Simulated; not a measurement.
# Cs2PbCl6, r2SCAN: a self-consistent calculation at fixed positions

Program: an electronic-structure code (development build), plane waves with its own PAW datasets. The cell is a crystal's, with a point defect. It was generated, and needn't be a real material. It carries a charge of -2 e.

## Input

Lengths are in Å, energies in eV and positions fractional. Keys for the starting density, mixing and convergence are left out.

```yaml
crystal:
  lattice:
    - [-0.015943, 4.920558, 4.999216]
    - [5.106287, -0.072529, 5.055802]
    - [5.125293, 4.99615, -0.091536]
  atoms:
    - { symbol: Cs, position: [0.241006, 0.242567, 0.260194] }
    - { symbol: Cs, position: [0.755372, 0.747654, 0.744059] }
    - { symbol: Pb, position: [0.759846, 0.242964, 0.244051] }
    - { symbol: Cl, position: [0.230319, 0.751645, 0.239708] }
    - { symbol: Cl, position: [0.243572, 0.765916, 0.742765] }
    - { symbol: Cl, position: [0.75196, 0.242386, 0.762752] }
    - { symbol: Cl, position: [0.250606, 0.24776, 0.761256] }
    - { symbol: Cl, position: [0.763777, 0.767353, 0.230325] }
    - { symbol: Cl, position: [0.01554, 0.974763, 0.014702] }
kpoints:
  mp_grid: { grid: [3, 3, 3], shift: [0.0, 0.5, 0.0] }
magnetization:
  spin_polarized: false
scf:
  occupations: { method: cold, width: 0.0138 }
  lower_state_search: "off"
hamiltonian:
  pseudopotentials: { kind: paw }
  xc: r2scan
total_charge: -2
basis:
  ecutwfc: 500
```

## Result

- Free energy: -29788.4722 eV per cell, -3309.8302 eV per atom (its zero depends on the PAW datasets)
- Energy extrapolated to zero smearing: -29788.4722 eV per cell
- Valence electrons: 76
- k-points at the start of the run: 14
- Spin: not polarised

Electrons near each atom are the smooth valence density's integral over a sphere (radii in Å: Cs 1.40, Pb 1.40, Cl 1.28). The spheres may overlap, only waves up to 11 Å⁻¹ are summed, and the values aren't ionic charges.

| Atom | Electrons |
|---|---|
| Cs 1 | 6.75 |
| Cs 2 | 6.74 |
| Pb 3 | 12.06 |
| Cl 4 | 6.30 |
| Cl 5 | 6.31 |
| Cl 6 | 6.24 |
| Cl 7 | 6.26 |
| Cl 8 | 6.31 |
| Cl 9 | 6.46 |

Long-wave Fourier components of the smooth valence density, as the integral over the cell of the density times exp(-iG·r), in electrons:

| h k l | d, Å | Re | Im |
|---|---|---|---|
| 0 0 1 | 5.918 | 7.19 | -5.89 |
| 0 1 0 | 5.889 | 8.01 | -4.74 |
| 1 0 0 | 5.800 | 8.44 | 4.95 |
| 1 1 1 | 5.776 | 7.18 | -5.50 |
| 0 1 1 | 5.124 | -0.27 | -0.58 |
| 1 1 0 | 5.072 | 10.4 | 1.14 |
| 1 0 1 | 4.993 | 10.4 | -1.47 |
| 1 0 -1 | 3.617 | -0.95 | 2.30 |
| 0 1 -1 | 3.611 | 8.02 | 1.18 |
| 1 2 1 | 3.592 | -1.04 | 2.61 |
| 1 1 2 | 3.577 | -0.78 | -1.94 |
| 1 -1 0 | 3.575 | -0.81 | -1.13 |
| 2 1 1 | 3.507 | 7.90 | -0.56 |
| 0 1 2 | 3.094 | 5.04 | 3.90 |

This state isn't known to be the ground state.
